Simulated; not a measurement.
# Pd2O4Ag4, PBE: a self-consistent calculation at fixed positions

Program: an electronic-structure code (development build), plane waves with its own PAW datasets. The cell is a slab in vacuum. It was generated, and needn't be a real material.

## Input

Lengths are in Å, energies in eV and positions fractional. Keys for the starting density, mixing and convergence are left out.

```yaml
crystal:
  lattice:
    - [5.455313, 0.0, 0.0]
    - [1.814638, 4.123827, 0.0]
    - [0.0, 0.0, 13.15611]
  atoms:
    - { symbol: Pd, position: [0.842609, 0.147822, 0.1624], spin: 1.0 }
    - { symbol: Pd, position: [0.685728, 0.162273, 0.380108], spin: 1.0 }
    - { symbol: O, position: [0.674103, 0.16723, 0.049613] }
    - { symbol: O, position: [0.585462, 0.153599, 0.260998] }
    - { symbol: O, position: [0.20186, 0.848586, 0.108666] }
    - { symbol: O, position: [0.005602, 0.013035, 0.316947] }
    - { symbol: Ag, position: [0.677556, 0.653703, 0.067971] }
    - { symbol: Ag, position: [0.524799, 0.692346, 0.236846] }
    - { symbol: Ag, position: [0.21109, 0.448322, 0.120844] }
    - { symbol: Ag, position: [0.036312, 0.491168, 0.300835] }
kpoints:
  mp_grid: { grid: [4, 5, 1], shift: [0.0, 0.5, 0.0] }
magnetization:
  spin_polarized: true
scf:
  occupations: { method: methfessel_paxton, width: 0.0625 }
hamiltonian:
  pseudopotentials: { kind: paw }
  xc: pbe
basis:
  ecutwfc: 420
```

## Result

- Free energy: -46559.9966 eV per cell, -4655.9997 eV per atom (its zero depends on the PAW datasets)
- Energy extrapolated to zero smearing: -46559.9971 eV per cell
- Valence electrons: 136
- k-points at the start of the run: 11
- Spin: collinear, with every site's spin moment under 0.01 μB

Electrons near each atom are the smooth valence density's integral over a sphere (radii in Å: Pd 1.40, O 0.95, Ag 1.40). The spheres may overlap, only waves up to 11 Å⁻¹ are summed, and the values aren't ionic charges.

| Atom | Electrons |
|---|---|
| Pd 1 | 18.43 |
| Pd 2 | 18.28 |
| O 3 | 5.71 |
| O 4 | 5.91 |
| O 5 | 5.71 |
| O 6 | 5.67 |
| Ag 7 | 18.28 |
| Ag 8 | 18.32 |
| Ag 9 | 18.57 |
| Ag 10 | 18.11 |

Long-wave Fourier components of the smooth valence density, as its integral over the cell times exp(-iG·r), in electrons:

| h k l | d, Å | Re | Im |
|---|---|---|---|
| 0 0 1 | 13.156 | 29.9 | -100 |
| 0 0 2 | 6.578 | -28.6 | -24.9 |
| 1 0 0 | 4.993 | -1.06 | 26.3 |
| 1 0 1 | 4.668 | 10.8 | -2.16 |
| 1 0 -1 | 4.668 | -19.1 | 2.55 |
| 0 0 3 | 4.385 | 4.91 | -17.1 |
| 0 1 0 | 4.124 | -14.1 | -6.99 |
| 1 1 0 | 4.090 | 7.14 | 6.62 |
| 1 0 2 | 3.977 | -12.3 | 7.45 |
| 1 0 -2 | 3.977 | 0.98 | 0.92 |
| 0 1 1 | 3.935 | -17.7 | 21.7 |
| 0 1 -1 | 3.935 | -6.40 | 0.55 |
| 1 1 1 | 3.905 | 2.43 | -15.3 |
| 1 1 -1 | 3.905 | -5.86 | -3.81 |

This state isn't known to be the ground state.
